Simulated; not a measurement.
# LiZn7S8, r2SCAN: a self-consistent calculation at fixed positions

Program: an electronic-structure code (development build), plane waves with its own PAW datasets. The cell is a crystal's, with a point defect. It was generated, and needn't be a real material.

## Input

Lengths are in Å, energies in eV and positions fractional. Keys for the starting density, mixing and convergence are left out.

```yaml
crystal:
  lattice:
    - [0.0, 5.39769171, 5.39769171]
    - [5.39769171, 0.0, 5.39769171]
    - [5.39769171, 5.39769171, 0.0]
  atoms:
    - { symbol: Li, position: [0.0, 0.0, 0.0] }
    - { symbol: Zn, position: [0.0, 0.0, 0.5] }
    - { symbol: Zn, position: [0.0, 0.5, 0.0] }
    - { symbol: Zn, position: [0.0, 0.5, 0.5] }
    - { symbol: Zn, position: [0.5, 0.0, 0.0] }
    - { symbol: Zn, position: [0.5, 0.0, 0.5] }
    - { symbol: Zn, position: [0.5, 0.5, 0.0] }
    - { symbol: Zn, position: [0.5, 0.5, 0.5] }
    - { symbol: S, position: [0.125, 0.125, 0.125], spin: 0.25 }
    - { symbol: S, position: [0.125, 0.125, 0.625], spin: 0.25 }
    - { symbol: S, position: [0.125, 0.625, 0.125], spin: 0.25 }
    - { symbol: S, position: [0.125, 0.625, 0.625] }
    - { symbol: S, position: [0.625, 0.125, 0.125], spin: 0.25 }
    - { symbol: S, position: [0.625, 0.125, 0.625] }
    - { symbol: S, position: [0.625, 0.625, 0.125] }
    - { symbol: S, position: [0.625, 0.625, 0.625] }
kpoints:
  mp_grid: { grid: [3, 3, 3], shift: [0.0, 0.0, 0.0] }
magnetization:
  spin_polarized: true
scf:
  occupations: { method: fermi_dirac, width: 0.0342 }
hamiltonian:
  pseudopotentials: { kind: paw }
  xc: r2scan
basis:
  ecutwfc: 500
```

## Result

- Free energy: -30746.2930 eV per cell, -1921.6433 eV per atom (its zero depends on the PAW datasets)
- Energy extrapolated to zero smearing: -30746.2770 eV per cell
- Valence electrons: 135
- k-points at the start of the run: 4
- Spin: collinear, with every site's spin moment under 0.01 μB

Electrons near each atom are the smooth valence density's integral over a sphere (radii in Å: Li 1.40, Zn 1.40, S 1.32). The spheres may overlap, only waves up to 11 Å⁻¹ are summed, and the values aren't ionic charges.

| Atom | Electrons |
|---|---|
| Li 1 | 3.14 |
| Zn 2 | 11.45 |
| Zn 3 | 11.45 |
| Zn 4 | 11.45 |
| Zn 5 | 11.45 |
| Zn 6 | 11.45 |
| Zn 7 | 11.45 |
| Zn 8 | 11.45 |
| S 9 | 5.41 |
| S 10 | 5.41 |
| S 11 | 5.41 |
| S 12 | 5.46 |
| S 13 | 5.41 |
| S 14 | 5.46 |
| S 15 | 5.46 |
| S 16 | 5.46 |

Long-wave Fourier components of the smooth valence density, as its integral over the cell times exp(-iG·r), in electrons:

| h k l | d, Å | Re | Im |
|---|---|---|---|
| 0 0 1 | 6.233 | -8.16 | -0.08 |
| 0 1 0 | 6.233 | -8.16 | -0.08 |
| 1 0 0 | 6.233 | -8.16 | -0.08 |
| 1 1 1 | 6.233 | -8.16 | 0.08 |
| 0 1 1 | 5.398 | -8.03 | 0.00 |
| 1 0 1 | 5.398 | -8.03 | 0.00 |
| 1 1 0 | 5.398 | -8.03 | 0.00 |
| 0 1 -1 | 3.817 | -7.21 | 0.00 |
| 1 0 -1 | 3.817 | -7.21 | 0.00 |
| 1 1 2 | 3.817 | -7.21 | 0.00 |
| 1 2 1 | 3.817 | -7.21 | 0.00 |
| 1 -1 0 | 3.817 | -7.21 | 0.00 |
| 2 1 1 | 3.817 | -7.21 | 0.00 |
| 0 1 2 | 3.255 | -6.81 | 0.03 |

This state isn't known to be the ground state.
